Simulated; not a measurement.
# IrAs, PBE +U: a self-consistent calculation at fixed positions

Program: an electronic-structure code (development build), plane waves with its own PAW datasets. The cell is a known structure type with other elements put in, at an estimated volume. It was generated, and needn't be a real material.

## Input

Lengths are in Å, energies in eV and positions fractional. Keys for the starting density, mixing and convergence are left out.

```yaml
crystal:
  lattice:
    - [0.0, 2.90418115, 2.90418115]
    - [2.90418115, 0.0, 2.90418115]
    - [2.90418115, 2.90418115, 0.0]
  atoms:
    - { symbol: Ir, position: [0.0, 0.0, 0.0], spin: 4.0 }
    - { symbol: As, position: [0.25, 0.25, 0.25] }
kpoints:
  mp_grid: { grid: [5, 5, 5], shift: [0.0, 0.0, 0.0] }
magnetization:
  spin_polarized: true
scf:
  occupations: { method: fermi_dirac, width: 0.0537 }
hamiltonian:
  pseudopotentials: { kind: paw }
  xc: pbe
  hubbard:
    projectors: all-electron-ortho-atomic
    sites: [{ species: Ir, l: d, u_eff: 2.77 }]
basis:
  ecutwfc: 420
```

## Result

- Free energy: -16788.9823 eV per cell, -8394.4912 eV per atom (its zero depends on the PAW datasets)
- Energy extrapolated to zero smearing: -16788.9750 eV per cell
- Valence electrons: 32
- k-points at the start of the run: 10
- Spin: collinear, with every site's spin moment under 0.01 μB

Electrons near each atom are the smooth valence density's integral over a sphere (radii in Å: Ir 1.40, As 1.40). The spheres may overlap, only waves up to 11 Å⁻¹ are summed, and the values aren't ionic charges.

| Atom | Electrons |
|---|---|
| Ir 1 | 15.90 |
| As 2 | 14.09 |

Eigenvalues of the Hubbard occupation matrices (spin up; spin down):

- Ir 1 5d: 0.75 0.75 0.75 0.91 0.91; 0.75 0.75 0.75 0.91 0.91

Long-wave Fourier components of the smooth valence density, as its integral over the cell times exp(-iG·r), in electrons:

| h k l | d, Å | Re | Im |
|---|---|---|---|
| 0 0 1 | 3.353 | 11.0 | -10.6 |
| 0 1 0 | 3.353 | 11.0 | -10.6 |
| 1 0 0 | 3.353 | 11.0 | -10.6 |
| 1 1 1 | 3.353 | 11.0 | 10.6 |
| 0 1 1 | 2.904 | -0.10 | 0.00 |
| 1 0 1 | 2.904 | -0.10 | 0.00 |
| 1 1 0 | 2.904 | -0.10 | 0.00 |
| 0 1 -1 | 2.054 | 13.3 | 0.00 |
| 1 0 -1 | 2.054 | 13.3 | 0.00 |
| 1 1 2 | 2.054 | 13.3 | 0.00 |
| 1 -1 0 | 2.054 | 13.3 | 0.00 |
| 1 2 1 | 2.054 | 13.3 | 0.00 |
| 2 1 1 | 2.054 | 13.3 | 0.00 |
| 0 1 2 | 1.751 | 4.33 | 6.13 |

This state isn't known to be the ground state.
